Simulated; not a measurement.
# VNi3, r2SCAN: a self-consistent calculation at fixed positions

Program: an electronic-structure code (development build), plane waves with its own PAW datasets. The cell is a crystal's, with a point defect. It was generated, and needn't be a real material.

## Input

Lengths are in Å, energies in eV and positions fractional. Keys for the starting density, mixing and convergence are left out.

```yaml
crystal:
  lattice:
    - [-0.005385, 3.533092, -0.033864]
    - [3.509033, -0.005385, -0.017597]
    - [1.769769, 1.798388, -3.585138]
  atoms:
    - { symbol: V, position: [0.732741, 0.221278, 0.550798] }
    - { symbol: Ni, position: [0.229629, 0.734177, 0.488789] }
    - { symbol: Ni, position: [0.529282, 0.533924, 0.964738] }
    - { symbol: Ni, position: [0.018861, 0.014952, 0.985808] }
kpoints:
  mp_grid: { grid: [6, 6, 5], shift: [0.0, 0.0, 0.5] }
magnetization:
  spin_polarized: false
scf:
  occupations: { method: fermi_dirac, width: 0.0735 }
  lower_state_search: "off"
hamiltonian:
  pseudopotentials: { kind: paw }
  xc: r2scan
basis:
  ecutwfc: 500
```

## Result

- Free energy: -20453.4137 eV per cell, -5113.3534 eV per atom (its zero depends on the PAW datasets)
- Energy extrapolated to zero smearing: -20453.3930 eV per cell
- Valence electrons: 67
- k-points at the start of the run: 92
- Spin: not polarised

Electrons near each atom are the smooth valence density's integral over a sphere (radii in Å: V 1.40, Ni 1.38). The spheres may overlap, only waves up to 11 Å⁻¹ are summed, and the values aren't ionic charges.

| Atom | Electrons |
|---|---|
| V 1 | 12.65 |
| Ni 2 | 18.17 |
| Ni 3 | 18.24 |
| Ni 4 | 18.19 |

Long-wave Fourier components of the smooth valence density, as the integral over the cell of the density times exp(-iG·r), in electrons:

| h k l | d, Å | Re | Im |
|---|---|---|---|
| 0 0 1 | 3.559 | 5.46 | 6.46 |
| 1 0 1 | 3.189 | -4.61 | 4.34 |
| 0 1 1 | 3.160 | 3.59 | -5.43 |
| 1 0 0 | 3.140 | 1.00 | -4.40 |
| 0 1 0 | 3.135 | 0.41 | 7.09 |
| 1 -1 0 | 2.494 | 5.21 | 0.22 |
| 1 1 1 | 2.486 | 5.45 | -7.07 |
| 1 1 2 | 2.058 | 36.8 | 2.00 |
| 1 -1 1 | 2.048 | 36.9 | 2.19 |
| 1 -1 -1 | 2.036 | 37.1 | -2.28 |
| 1 1 0 | 2.018 | 35.7 | -2.31 |
| 1 0 2 | 1.987 | 5.97 | -7.27 |
| 0 1 2 | 1.975 | -4.71 | 3.60 |
| 0 1 -1 | 1.956 | -1.55 | -3.01 |

This state isn't known to be the ground state. Spin polarisation was switched off, and a magnetic state may lie much lower.
